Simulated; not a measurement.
# Mg3Gd3Pd3, r2SCAN: a self-consistent calculation at fixed positions

Program: an electronic-structure code (development build), plane waves with its own PAW datasets. The cell is a known structure type with other elements put in, then strained and with its atoms displaced. It was generated, and needn't be a real material.

## Input

Lengths are in Å, energies in eV and positions fractional. Keys for the starting density, mixing and convergence are left out.

```yaml
crystal:
  lattice:
    - [7.571931, -0.253354, -0.037]
    - [-4.005376, 6.312351, 0.175026]
    - [-0.020507, 0.100171, 4.00826]
  atoms:
    - { symbol: Mg, position: [0.740438, 0.990069, 0.511598] }
    - { symbol: Mg, position: [0.242677, 0.257933, 0.434871] }
    - { symbol: Mg, position: [0.014885, 0.777019, 0.522375] }
    - { symbol: Gd, position: [0.401889, 0.980446, 0.040322] }
    - { symbol: Gd, position: [0.59457, 0.570216, 0.949499] }
    - { symbol: Gd, position: [0.98946, 0.395197, 0.034828] }
    - { symbol: Pd, position: [0.030695, 0.97404, 0.041222] }
    - { symbol: Pd, position: [0.337658, 0.673915, 0.521811] }
    - { symbol: Pd, position: [0.660709, 0.354869, 0.41426] }
kpoints:
  mp_grid: { grid: [3, 3, 5], shift: [0.0, 0.5, 0.5] }
magnetization:
  spin_polarized: false
scf:
  occupations: { method: fermi_dirac }
  lower_state_search: standard
hamiltonian:
  pseudopotentials: { kind: paw }
  xc: r2scan
basis:
  ecutwfc: 500
```

## Result

- Free energy: -54755.3774 eV per cell, -6083.9308 eV per atom (its zero depends on the PAW datasets)
- Energy extrapolated to zero smearing: -54755.1727 eV per cell
- Valence electrons: 138
- k-points at the start of the run: 23
- Spin: not polarised

Electrons near each atom are the smooth valence density's integral over a sphere (radii in Å: Mg 1.40, Gd 1.40, Pd 1.40). The spheres may overlap, only waves up to 11 Å⁻¹ are summed, and the values aren't ionic charges.

| Atom | Electrons |
|---|---|
| Mg 1 | 9.05 |
| Mg 2 | 9.19 |
| Mg 3 | 9.33 |
| Gd 4 | 15.97 |
| Gd 5 | 15.97 |
| Gd 6 | 15.89 |
| Pd 7 | 17.53 |
| Pd 8 | 17.46 |
| Pd 9 | 17.48 |

Long-wave Fourier components of the smooth valence density, as the integral over the cell of the density times exp(-iG·r), in electrons:

| h k l | d, Å | Re | Im |
|---|---|---|---|
| 1 -1 0 | 6.651 | -0.29 | -7.28 |
| 1 0 0 | 6.257 | -2.37 | -3.34 |
| 0 1 0 | 6.169 | -2.17 | 3.71 |
| 0 0 1 | 4.004 | 1.71 | -12.5 |
| 2 -1 0 | 3.779 | 17.4 | 5.42 |
| 1 -2 0 | 3.721 | 10.5 | -7.86 |
| 1 1 0 | 3.513 | 20.9 | -13.8 |
| 1 -1 -1 | 3.482 | 13.8 | -10.0 |
| 0 1 1 | 3.438 | -4.37 | -5.68 |
| 1 0 1 | 3.402 | 9.88 | -3.26 |
| 1 -1 1 | 3.381 | -1.35 | -2.71 |
| 1 0 -1 | 3.344 | 10.8 | 2.53 |
| 2 -2 0 | 3.325 | 8.00 | -15.5 |
| 0 1 -1 | 3.285 | 21.1 | 0.96 |

This state isn't known to be the ground state. Spin polarisation was switched off, and a magnetic state may lie much lower.
